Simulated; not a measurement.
# Ru3TmB2, PBE: a self-consistent calculation at fixed positions

Program: an electronic-structure code (development build), plane waves with its own PAW datasets. The cell is disordered. It was generated, and needn't be a real material.

## Input

Lengths are in Å, energies in eV and positions fractional. Keys for the starting density, mixing and convergence are left out.

```yaml
crystal:
  lattice:
    - [4.357442, -0.21923, 0.444743]
    - [0.666312, 4.25795, 0.858515]
    - [-0.659333, 0.782741, 4.606203]
  atoms:
    - { symbol: Ru, position: [0.697853, 0.98301, 0.03892] }
    - { symbol: Ru, position: [0.184815, 0.198985, 0.681849] }
    - { symbol: Ru, position: [0.642096, 0.517834, 0.604773] }
    - { symbol: Tm, position: [0.309078, 0.512287, 0.090551] }
    - { symbol: B, position: [0.620045, 0.036944, 0.538771] }
    - { symbol: B, position: [0.035733, 0.738258, 0.424397] }
kpoints:
  mp_grid: { grid: [4, 5, 4], shift: [0.5, 0.5, 0.5] }
magnetization:
  spin_polarized: false
scf:
  occupations: { method: fermi_dirac }
  lower_state_search: "off"
hamiltonian:
  pseudopotentials: { kind: paw }
  xc: pbe
basis:
  ecutwfc: 420
```

## Result

- Free energy: -30857.4130 eV per cell, -5142.9022 eV per atom (its zero depends on the PAW datasets)
- Energy extrapolated to zero smearing: -30857.1923 eV per cell
- Valence electrons: 77
- k-points at the start of the run: 40
- Spin: not polarised

Electrons near each atom are the smooth valence density's integral over a sphere (radii in Å: Ru 1.40, Tm 1.40, B 1.15). The spheres may overlap, only waves up to 11 Å⁻¹ are summed, and the values aren't ionic charges.

| Atom | Electrons |
|---|---|
| Ru 1 | 15.35 |
| Ru 2 | 15.39 |
| Ru 3 | 15.56 |
| Tm 4 | 21.23 |
| B 5 | 2.87 |
| B 6 | 2.75 |

Long-wave Fourier components of the smooth valence density, as its integral over the cell times exp(-iG·r), in electrons:

| h k l | d, Å | Re | Im |
|---|---|---|---|
| 0 0 1 | 4.434 | 9.12 | 5.34 |
| 1 0 0 | 4.333 | -13.2 | -6.48 |
| 0 1 0 | 4.103 | -12.7 | -5.92 |
| 0 1 1 | 3.701 | 13.1 | 8.16 |
| 1 0 -1 | 3.256 | -2.46 | -9.40 |
| 1 1 0 | 3.224 | 0.00 | 11.3 |
| 1 0 1 | 2.962 | -7.39 | -3.59 |
| 1 1 1 | 2.891 | 21.6 | 20.3 |
| 1 -1 0 | 2.783 | 16.3 | 17.0 |
| 1 -1 -1 | 2.743 | -17.7 | 15.5 |
| 0 1 -1 | 2.603 | -7.38 | 0.43 |
| 1 1 -1 | 2.394 | -15.4 | 27.9 |
| 0 1 2 | 2.304 | -5.56 | 19.1 |
| 0 0 2 | 2.217 | 9.55 | -26.0 |

This state isn't known to be the ground state.
